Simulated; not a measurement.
# Y2F12Cr2, PBE: a self-consistent calculation at fixed positions

Program: an electronic-structure code (development build), plane waves with its own PAW datasets. The cell is a known structure type with other elements put in, at an estimated volume. It was generated, and needn't be a real material.

## Input

Lengths are in Å, energies in eV and positions fractional. Keys for the starting density, mixing and convergence are left out.

```yaml
crystal:
  lattice:
    - [4.86465, 0.0, 0.0]
    - [0.0, 4.86465, 0.0]
    - [0.0, 0.0, 8.366077]
  atoms:
    - { symbol: "Y", position: [0.0, 0.0, 0.0] }
    - { symbol: "Y", position: [0.0, 0.0, 0.5] }
    - { symbol: F, position: [0.196, 0.196, 0.25] }
    - { symbol: F, position: [0.804, 0.196, 0.75] }
    - { symbol: F, position: [0.804, 0.804, 0.25] }
    - { symbol: F, position: [0.196, 0.804, 0.75] }
    - { symbol: F, position: [0.804, 0.804, 0.75] }
    - { symbol: F, position: [0.196, 0.804, 0.25] }
    - { symbol: F, position: [0.196, 0.196, 0.75] }
    - { symbol: F, position: [0.804, 0.196, 0.25] }
    - { symbol: F, position: [0.0, 0.5, 0.5] }
    - { symbol: F, position: [0.5, 0.0, 0.0] }
    - { symbol: F, position: [0.5, 0.5, 0.0] }
    - { symbol: F, position: [0.5, 0.5, 0.5] }
    - { symbol: Cr, position: [0.5, 0.5, 0.25] }
    - { symbol: Cr, position: [0.5, 0.5, 0.75] }
kpoints:
  mp_grid: { grid: [4, 4, 2], shift: [0.5, 0.5, 0.5] }
magnetization:
  spin_polarized: false
scf:
  occupations: { method: cold, width: 0.0293 }
  lower_state_search: "off"
hamiltonian:
  pseudopotentials: { kind: paw }
  xc: pbe
basis:
  ecutwfc: 420
```

## Result

- Free energy: -24155.5217 eV per cell, -1509.7201 eV per atom (its zero depends on the PAW datasets)
- Energy extrapolated to zero smearing: -24155.5174 eV per cell
- Valence electrons: 134
- k-points at the start of the run: 3
- Spin: not polarised

Electrons near each atom are the smooth valence density's integral over a sphere (radii in Å: Y 1.40, F 0.96, Cr 1.40). The spheres may overlap, only waves up to 11 Å⁻¹ are summed, and the values aren't ionic charges.

| Atom | Electrons |
|---|---|
| Y 1 | 8.53 |
| Y 2 | 8.53 |
| F 3 | 6.73 |
| F 4 | 6.73 |
| F 5 | 6.73 |
| F 6 | 6.73 |
| F 7 | 6.73 |
| F 8 | 6.73 |
| F 9 | 6.73 |
| F 10 | 6.73 |
| F 11 | 6.70 |
| F 12 | 6.70 |
| F 13 | 6.66 |
| F 14 | 6.66 |
| Cr 15 | 13.11 |
| Cr 16 | 13.11 |

Long-wave Fourier components of the smooth valence density, as its integral over the cell times exp(-iG·r), in electrons:

| h k l | d, Å | Re | Im |
|---|---|---|---|
| 0 1 0 | 4.865 | -3.62 | 0.00 |
| 1 0 0 | 4.865 | -3.62 | 0.00 |
| 0 1 1 | 4.205 | 13.0 | 0.00 |
| 0 1 -1 | 4.205 | 13.0 | 0.00 |
| 1 0 1 | 4.205 | -13.0 | 0.00 |
| 1 0 -1 | 4.205 | -13.0 | 0.00 |
| 0 0 2 | 4.183 | -33.1 | 0.00 |
| 1 1 0 | 3.440 | 36.6 | 0.00 |
| 1 -1 0 | 3.440 | 36.6 | 0.00 |
| 0 1 2 | 3.172 | 3.80 | 0.00 |
| 0 1 -2 | 3.172 | 3.80 | 0.00 |
| 1 0 2 | 3.172 | 3.80 | 0.00 |
| 1 0 -2 | 3.172 | 3.80 | 0.00 |
| 1 1 2 | 2.657 | -12.4 | 0.00 |

This state isn't known to be the ground state.
